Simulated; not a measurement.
# B3N6LiSr4, r2SCAN: a self-consistent calculation at fixed positions

Program: an electronic-structure code (development build), plane waves with its own PAW datasets. The cell is strained, with displaced atoms. It was generated, and needn't be a real material.

## Input

Lengths are in Å, energies in eV and positions fractional. Keys for the starting density, mixing and convergence are left out.

```yaml
crystal:
  lattice:
    - [-3.713565, 3.731396, 3.818584]
    - [3.96705, -3.688872, 4.029544]
    - [3.749327, 3.724634, -3.77606]
  atoms:
    - { symbol: B, position: [0.973476, 0.492377, 0.48073] }
    - { symbol: B, position: [0.497455, 0.998167, 0.485039] }
    - { symbol: B, position: [0.509803, 0.49562, 0.001661] }
    - { symbol: "N", position: [0.019162, 0.340449, 0.338375] }
    - { symbol: "N", position: [0.308142, 0.99431, 0.321343] }
    - { symbol: "N", position: [0.977996, 0.656835, 0.67664] }
    - { symbol: "N", position: [0.690452, 0.04143, 0.721832] }
    - { symbol: "N", position: [0.334707, 0.323202, 0.992879] }
    - { symbol: "N", position: [0.691379, 0.66607, 0.981792] }
    - { symbol: Li, position: [0.997357, 0.993883, 0.005223] }
    - { symbol: Sr, position: [0.51502, 0.493969, 0.49428] }
    - { symbol: Sr, position: [0.493153, 0.005764, 0.996113] }
    - { symbol: Sr, position: [0.997522, 0.997056, 0.520776] }
    - { symbol: Sr, position: [0.006524, 0.497354, 0.994072] }
kpoints:
  mp_grid: { grid: [4, 3, 4], shift: [0.5, 0.0, 0.0] }
magnetization:
  spin_polarized: false
scf:
  occupations: { method: fermi_dirac }
  lower_state_search: "off"
hamiltonian:
  pseudopotentials: { kind: paw }
  xc: r2scan
basis:
  ecutwfc: 500
```

## Result

- Free energy: -17220.1857 eV per cell, -1230.0133 eV per atom (its zero depends on the PAW datasets)
- Energy extrapolated to zero smearing: -17220.1857 eV per cell
- Valence electrons: 82
- k-points at the start of the run: 24
- Spin: not polarised

Electrons near each atom are the smooth valence density's integral over a sphere (radii in Å: B 1.15, N 1.02, Li 1.40, Sr 1.40). The spheres may overlap, only waves up to 11 Å⁻¹ are summed, and the values aren't ionic charges.

| Atom | Electrons |
|---|---|
| B 1 | 4.35 |
| B 2 | 4.09 |
| B 3 | 4.06 |
| N 4 | 5.07 |
| N 5 | 5.10 |
| N 6 | 5.07 |
| N 7 | 4.92 |
| N 8 | 5.11 |
| N 9 | 4.93 |
| Li 10 | 2.58 |
| Sr 11 | 8.04 |
| Sr 12 | 8.03 |
| Sr 13 | 8.01 |
| Sr 14 | 8.06 |

Long-wave Fourier components of the smooth valence density, as the integral over the cell of the density times exp(-iG·r), in electrons:

| h k l | d, Å | Re | Im |
|---|---|---|---|
| 0 1 0 | 5.681 | -0.23 | -1.85 |
| 1 0 0 | 5.430 | 2.13 | 1.17 |
| 0 0 1 | 5.381 | 2.29 | 1.98 |
| 0 1 -1 | 5.372 | 1.33 | -0.65 |
| 1 -1 0 | 5.334 | 0.81 | -3.29 |
| 1 0 -1 | 5.323 | 2.34 | -1.02 |
| 1 1 -1 | 3.918 | -5.15 | 1.67 |
| 1 -1 -1 | 3.852 | -5.15 | 0.40 |
| 1 -1 1 | 3.728 | -5.30 | 0.55 |
| 1 1 0 | 3.251 | -10.7 | 0.07 |
| 0 1 1 | 3.221 | -8.04 | 0.62 |
| 0 2 -1 | 3.215 | -12.7 | -0.90 |
| 1 -2 0 | 3.189 | -11.6 | -0.51 |
| 1 0 1 | 3.137 | -13.0 | 0.66 |

This state isn't known to be the ground state.
